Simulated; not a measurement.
# I4, HSE06: a self-consistent calculation at fixed positions

Program: an electronic-structure code (development build), plane waves with its own PAW datasets. The cell is a known structure type with other elements put in, at an estimated volume. It was generated, and needn't be a real material.

## Input

Lengths are in Å, energies in eV and positions fractional. Keys for the starting density, mixing and convergence are left out.

```yaml
crystal:
  lattice:
    - [-3.682098, 0.0, 2.643558]
    - [0.0, -9.748118, 0.0]
    - [3.682098, 0.0, 2.643558]
  atoms:
    - { symbol: I, position: [0.13, 0.9, 0.13] }
    - { symbol: I, position: [0.63, 0.6, 0.63] }
    - { symbol: I, position: [0.87, 0.1, 0.87] }
    - { symbol: I, position: [0.37, 0.4, 0.37] }
kpoints:
  mp_grid: { grid: [3, 1, 3], shift: [0, 0, 0] }
magnetization:
  spin_polarized: false
scf:
  occupations: { method: fermi_dirac }
hamiltonian:
  pseudopotentials: { kind: paw }
  xc: hse06
basis:
  ecutwfc: 420
```

## Result

The hybrid ran on the mesh above. Its free energy and density were then corrected to a 4×2×4 mesh, by adding the change that a PBE run showed between the two meshes.

- Free energy: -30068.5271 eV per cell, -7517.1318 eV per atom (its zero depends on the PAW datasets)
- Valence electrons: 68
- k-points at the start of the run: 4
- Spin: not polarised

Electrons near each atom are the smooth valence density's integral over a sphere (radii in Å: I 1.40). The spheres may overlap, only waves up to 11 Å⁻¹ are summed, and the values aren't ionic charges.

| Atom | Electrons |
|---|---|
| I 1 | 15.23 |
| I 2 | 15.23 |
| I 3 | 15.23 |
| I 4 | 15.23 |

Long-wave Fourier components of the smooth valence density, as its integral over the cell times exp(-iG·r), in electrons:

| h k l | d, Å | Re | Im |
|---|---|---|---|
| 0 2 0 | 4.874 | 16.9 | 0.00 |
| 0 1 1 | 3.930 | 27.0 | 0.00 |
| 0 1 -1 | 3.930 | 27.0 | 0.00 |
| 1 1 0 | 3.930 | 27.0 | 0.00 |
| 1 -1 0 | 3.930 | 27.0 | 0.00 |
| 1 0 -1 | 3.682 | 46.6 | 0.00 |
| 0 2 1 | 3.222 | 29.7 | 0.00 |
| 0 2 -1 | 3.222 | -29.7 | 0.00 |
| 1 2 0 | 3.222 | 29.7 | 0.00 |
| 1 -2 0 | 3.222 | -29.7 | 0.00 |
| 1 2 -1 | 2.938 | 12.4 | 0.00 |
| 1 -2 -1 | 2.938 | 12.4 | 0.00 |
| 1 0 1 | 2.644 | -2.03 | 0.00 |
| 0 3 1 | 2.591 | -7.84 | 0.00 |

This state isn't known to be the ground state.
